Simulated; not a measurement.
# Ag4Hg2S4, PBE with spin-orbit coupling: a self-consistent calculation at fixed positions

Program: an electronic-structure code (development build), plane waves with its own PAW datasets. The cell is strained, with displaced atoms. It was generated, and needn't be a real material.

## Input

Lengths are in Å, energies in eV and positions fractional. Keys for the starting density, mixing and convergence are left out.

```yaml
crystal:
  lattice:
    - [4.132233, 0.004272, -0.052211]
    - [0.008467, 8.010545, 0.108508]
    - [-2.063149, 0.083206, 6.255193]
  atoms:
    - { symbol: Ag, position: [0.64918, 0.159787, 0.436456] }
    - { symbol: Ag, position: [0.336523, 0.651283, 0.074187] }
    - { symbol: Ag, position: [0.393549, 0.844903, 0.618588] }
    - { symbol: Ag, position: [0.62231, 0.343827, 0.905297] }
    - { symbol: Hg, position: [0.001554, 0.999336, 0.002341] }
    - { symbol: Hg, position: [0.984442, 0.519735, 0.491067] }
    - { symbol: S, position: [0.217434, 0.385727, 0.233477] }
    - { symbol: S, position: [0.812212, 0.858982, 0.274832] }
    - { symbol: S, position: [0.785906, 0.635423, 0.767941] }
    - { symbol: S, position: [0.206991, 0.13324, 0.729164] }
kpoints:
  mp_grid: { grid: [5, 3, 3], shift: [0.5, 0.0, 0.5] }
magnetization:
  noncollinear: true
  spin_orbit: true
scf:
  occupations: { method: methfessel_paxton, width: 0.0209 }
hamiltonian:
  pseudopotentials: { kind: paw_fr }
  xc: pbe
basis:
  ecutwfc: 420
```

## Result

- Free energy: -61688.3775 eV per cell, -6168.8378 eV per atom (its zero depends on the PAW datasets)
- Energy extrapolated to zero smearing: -61688.3775 eV per cell
- Valence electrons: 140
- k-points at the start of the run: 23
- Spin: spinor wavefunctions, with every site's spin moment under 0.01 μB

Electrons near each atom are the smooth valence density's integral over a sphere (radii in Å: Ag 1.40, Hg 1.40, S 1.32). The spheres may overlap, only waves up to 11 Å⁻¹ are summed, and the values aren't ionic charges.

| Atom | Electrons |
|---|---|
| Ag 1 | 17.98 |
| Ag 2 | 18.05 |
| Ag 3 | 18.09 |
| Ag 4 | 17.99 |
| Hg 5 | 18.59 |
| Hg 6 | 18.58 |
| S 7 | 5.30 |
| S 8 | 5.25 |
| S 9 | 5.42 |
| S 10 | 5.35 |

Long-wave Fourier components of the smooth valence density, as its integral over the cell times exp(-iG·r), in electrons:

| h k l | d, Å | Re | Im |
|---|---|---|---|
| 0 1 0 | 8.008 | -1.14 | 2.44 |
| 0 0 1 | 6.227 | 0.79 | 5.57 |
| 0 1 1 | 4.982 | 0.59 | 4.59 |
| 0 1 -1 | 4.852 | 1.28 | -1.84 |
| 0 2 0 | 4.004 | 6.20 | -3.57 |
| 1 0 -1 | 3.936 | 1.67 | -0.30 |
| 1 0 0 | 3.908 | -4.84 | 1.53 |
| 1 -1 -1 | 3.542 | 24.8 | 2.61 |
| 1 1 0 | 3.527 | 24.9 | 3.97 |
| 1 1 -1 | 3.524 | 23.7 | 0.92 |
| 1 -1 0 | 3.497 | -25.3 | -1.18 |
| 0 2 1 | 3.410 | -12.9 | 0.76 |
| 0 2 -1 | 3.327 | 15.5 | 7.82 |
| 0 0 2 | 3.113 | 37.5 | -0.76 |

This state isn't known to be the ground state.
